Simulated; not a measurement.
# Ge9Cs3, a composed functional: a self-consistent calculation at fixed positions

Program: an electronic-structure code (development build), plane waves with its own PAW datasets. The cell is a known structure type with other elements put in, at an estimated volume. It was generated, and needn't be a real material.

## Input

Lengths are in Å, energies in eV and positions fractional. Keys for the starting density, mixing and convergence are left out.

```yaml
crystal:
  lattice:
    - [0.0, 6.547916, 0.0]
    - [6.547916, 0.0, 0.0]
    - [3.273958, 3.273958, -7.806488]
  atoms:
    - { symbol: Ge, position: [0.6084, 0.305, 0.7832] }
    - { symbol: Ge, position: [0.695, 0.3916, 0.2168] }
    - { symbol: Ge, position: [0.6084, 0.9118, 0.7832] }
    - { symbol: Ge, position: [0.0882, 0.3916, 0.2168] }
    - { symbol: Ge, position: [0.5, 0.5, 0.0] }
    - { symbol: Ge, position: [0.7792, 0.5726, 0.4416] }
    - { symbol: Ge, position: [0.4274, 0.2208, 0.5584] }
    - { symbol: Ge, position: [0.7792, 0.9858, 0.4416] }
    - { symbol: Ge, position: [0.0142, 0.2208, 0.5584] }
    - { symbol: Cs, position: [0.1278, 0.6278, 0.7444] }
    - { symbol: Cs, position: [0.3722, 0.8722, 0.2556] }
    - { symbol: Cs, position: [0.0, 0.0, 0.0] }
kpoints:
  mp_grid: { grid: [3, 3, 3], shift: [0.0, 0.0, 0.0] }
magnetization:
  spin_polarized: false
scf:
  occupations: { method: fermi_dirac, width: 0.1225 }
  lower_state_search: "off"
hamiltonian:
  pseudopotentials: { kind: paw }
  xc: { exchange: r2scan, correlation: pbesol }
basis:
  ecutwfc: 500
```

## Result

- Free energy: -55859.9464 eV per cell, -4654.9955 eV per atom (its zero depends on the PAW datasets)
- Energy extrapolated to zero smearing: -55859.8106 eV per cell
- Valence electrons: 153
- k-points at the start of the run: 6
- Spin: not polarised

Electrons near each atom are the smooth valence density's integral over a sphere (radii in Å: Ge 1.40, Cs 1.40). The spheres may overlap, only waves up to 11 Å⁻¹ are summed, and the values aren't ionic charges.

| Atom | Electrons |
|---|---|
| Ge 1 | 12.89 |
| Ge 2 | 12.89 |
| Ge 3 | 12.89 |
| Ge 4 | 12.89 |
| Ge 5 | 12.93 |
| Ge 6 | 12.75 |
| Ge 7 | 12.75 |
| Ge 8 | 12.75 |
| Ge 9 | 12.75 |
| Cs 10 | 6.72 |
| Cs 11 | 6.72 |
| Cs 12 | 6.72 |

Long-wave Fourier components of the smooth valence density, as its integral over the cell times exp(-iG·r), in electrons:

| h k l | d, Å | Re | Im |
|---|---|---|---|
| 0 0 1 | 7.806 | -18.1 | 0.00 |
| 0 1 0 | 6.038 | -13.3 | -29.6 |
| 1 0 0 | 6.038 | -13.3 | 29.6 |
| 0 1 1 | 6.038 | -13.3 | 29.6 |
| 1 0 1 | 6.038 | -13.3 | -29.6 |
| 1 1 1 | 4.630 | 3.66 | 0.00 |
| 1 -1 0 | 4.630 | 3.66 | 0.00 |
| 0 1 2 | 4.074 | -14.6 | 6.34 |
| 0 1 -1 | 4.074 | -14.6 | -6.34 |
| 1 0 2 | 4.074 | -14.6 | -6.34 |
| 1 0 -1 | 4.074 | -14.6 | 6.34 |
| 1 1 0 | 3.982 | 1.75 | 0.00 |
| 1 -1 1 | 3.982 | 1.75 | 0.00 |
| 1 -1 -1 | 3.982 | 1.75 | 0.00 |

This state isn't known to be the ground state.
